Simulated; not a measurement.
# Hg3Ge2S8Li2, r2SCAN: a self-consistent calculation at fixed positions

Program: an electronic-structure code (development build), plane waves with its own PAW datasets. The cell is a known structure type with other elements put in, then strained and with its atoms displaced. It was generated, and needn't be a real material.

## Input

Lengths are in Å, energies in eV and positions fractional. Keys for the starting density, mixing and convergence are left out.

```yaml
crystal:
  lattice:
    - [4.633944, 3.965147, -0.057491]
    - [4.764612, -4.115101, 0.057889]
    - [0.764872, 0.120715, -9.32106]
  atoms:
    - { symbol: Hg, position: [0.640265, 0.377778, 0.488112] }
    - { symbol: Hg, position: [0.169246, 0.824359, 0.504668] }
    - { symbol: Hg, position: [0.477227, 0.513175, 0.003804] }
    - { symbol: Ge, position: [0.087955, 0.45011, 0.285199] }
    - { symbol: Ge, position: [0.577326, 0.890753, 0.72281] }
    - { symbol: S, position: [0.23947, 0.257289, 0.448854] }
    - { symbol: S, position: [0.728741, 0.780633, 0.532632] }
    - { symbol: S, position: [0.255469, 0.282343, 0.077786] }
    - { symbol: S, position: [0.719253, 0.771347, 0.914314] }
    - { symbol: S, position: [0.787078, 0.401586, 0.267221] }
    - { symbol: S, position: [0.593015, 0.246201, 0.742027] }
    - { symbol: S, position: [0.186831, 0.770744, 0.243528] }
    - { symbol: S, position: [0.22239, 0.847995, 0.738979] }
    - { symbol: Li, position: [0.635513, 0.941245, 0.213519] }
    - { symbol: Li, position: [0.073963, 0.376333, 0.766586] }
kpoints:
  mp_grid: { grid: [3, 3, 2], shift: [0.0, 0.5, 0.5] }
magnetization:
  spin_polarized: false
scf:
  occupations: { method: fermi_dirac }
  lower_state_search: "off"
hamiltonian:
  pseudopotentials: { kind: paw }
  xc: r2scan
basis:
  ecutwfc: 500
```

## Result

- Free energy: -57751.2097 eV per cell, -3850.0806 eV per atom (its zero depends on the PAW datasets)
- Energy extrapolated to zero smearing: -57751.2097 eV per cell
- Valence electrons: 142
- k-points at the start of the run: 9
- Spin: not polarised

Electrons near each atom are the smooth valence density's integral over a sphere (radii in Å: Hg 1.40, Ge 1.40, S 1.32, Li 1.40). The spheres may overlap, only waves up to 11 Å⁻¹ are summed, and the values aren't ionic charges.

| Atom | Electrons |
|---|---|
| Hg 1 | 18.76 |
| Hg 2 | 18.71 |
| Hg 3 | 18.75 |
| Ge 4 | 13.91 |
| Ge 5 | 13.71 |
| S 6 | 5.47 |
| S 7 | 5.56 |
| S 8 | 5.51 |
| S 9 | 5.46 |
| S 10 | 5.90 |
| S 11 | 5.35 |
| S 12 | 5.38 |
| S 13 | 5.49 |
| Li 14 | 2.16 |
| Li 15 | 2.15 |

Long-wave Fourier components of the smooth valence density, as its integral over the cell times exp(-iG·r), in electrons:

| h k l | d, Å | Re | Im |
|---|---|---|---|
| 0 0 1 | 9.318 | -25.2 | -1.44 |
| 0 1 0 | 6.221 | -24.0 | 9.22 |
| 1 0 0 | 6.013 | -21.4 | -6.41 |
| 0 1 1 | 5.254 | -25.8 | 23.0 |
| 1 0 1 | 5.233 | -27.5 | -22.7 |
| 0 1 -1 | 5.098 | 2.33 | -26.9 |
| 1 0 -1 | 4.890 | -2.71 | 20.8 |
| 1 1 0 | 4.681 | 16.6 | 0.44 |
| 0 0 2 | 4.659 | 17.7 | 1.90 |
| 1 1 1 | 4.329 | -8.98 | 2.13 |
| 1 1 -1 | 4.051 | -13.3 | 3.63 |
| 1 -1 0 | 4.037 | -3.81 | -8.60 |
| 1 0 2 | 3.823 | -18.4 | 4.80 |
| 0 1 2 | 3.789 | -11.7 | -9.02 |

This state isn't known to be the ground state.
